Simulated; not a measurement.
# CuScF2, a composed functional: a self-consistent calculation at fixed positions

Program: an electronic-structure code (development build), plane waves with its own PAW datasets. The cell is a known structure type with other elements put in, then strained and with its atoms displaced. It was generated, and needn't be a real material.

## Input

Lengths are in Å, energies in eV and positions fractional. Keys for the starting density, mixing and convergence are left out.

```yaml
crystal:
  lattice:
    - [3.670274, -0.009927, 0.011141]
    - [-1.843734, 3.152784, 0.04559]
    - [0.022312, -2.010625, 5.561591]
  atoms:
    - { symbol: Cu, position: [0.998314, 0.025701, 0.993536], spin: 1.0 }
    - { symbol: Sc, position: [0.520231, 0.003087, 0.504895] }
    - { symbol: F, position: [0.067591, 0.194342, 0.315055] }
    - { symbol: F, position: [0.921562, 0.77528, 0.673016] }
kpoints:
  mp_grid: { grid: [4, 4, 2], shift: [0, 0, 0] }
magnetization:
  spin_polarized: true
scf:
  occupations: { method: gaussian, width: 0.013 }
  lower_state_search: full
hamiltonian:
  pseudopotentials: { kind: paw }
  xc:
    exchange: pbe
    correlation: pbe
    exx: { coeff: 0.471, omega: 0.196 }
basis:
  ecutwfc: 420
```

## Result

The hybrid ran on the mesh above. Its free energy and density were then corrected to a 6×6×3 mesh, by adding the change that a PBE run showed between the two meshes.

- Free energy: -10377.0435 eV per cell, -2594.2609 eV per atom (its zero depends on the PAW datasets)
- Valence electrons: 44
- k-points at the start of the run: 20
- Spin: collinear
- Total spin moment of the cell: about -2.1 μB

Electrons near each atom are the smooth valence density's integral over a sphere (radii in Å: Cu 1.40, Sc 1.40, F 0.96). The spheres may overlap, only waves up to 11 Å⁻¹ are summed, and the values aren't ionic charges. The spin moments are the program's own, from other spheres that don't overlap.

| Atom | Electrons | Spin moment, μB |
|---|---|---|
| Cu 1 | 19.04 | -0.24 |
| Sc 2 | 9.42 | -0.69 |
| F 3 | 6.84 | -0.06 |
| F 4 | 6.84 | -0.07 |

Long-wave Fourier components of the smooth valence density, as its integral over the cell times exp(-iG·r), in electrons:

| h k l | d, Å | Re | Im |
|---|---|---|---|
| 0 0 1 | 5.593 | 2.97 | 0.79 |
| 1 -1 0 | 3.129 | 15.3 | 2.81 |
| 1 0 0 | 3.120 | 18.4 | 1.35 |
| 0 1 -1 | 3.075 | 16.5 | -2.55 |
| 0 1 0 | 2.978 | 23.4 | -2.22 |
| 1 -1 1 | 2.961 | 24.7 | 2.08 |
| 1 0 -1 | 2.939 | 20.8 | -1.03 |
| 0 0 2 | 2.797 | 13.8 | 0.32 |
| 1 0 1 | 2.552 | 11.0 | -0.76 |
| 1 -1 -1 | 2.547 | 9.46 | 2.30 |
| 0 1 -2 | 2.479 | 9.28 | -3.17 |
| 0 1 1 | 2.333 | -1.41 | -2.53 |
| 1 -1 2 | 2.295 | -1.70 | 3.88 |
| 1 0 -2 | 2.278 | -0.72 | -0.23 |

This state isn't known to be the ground state.
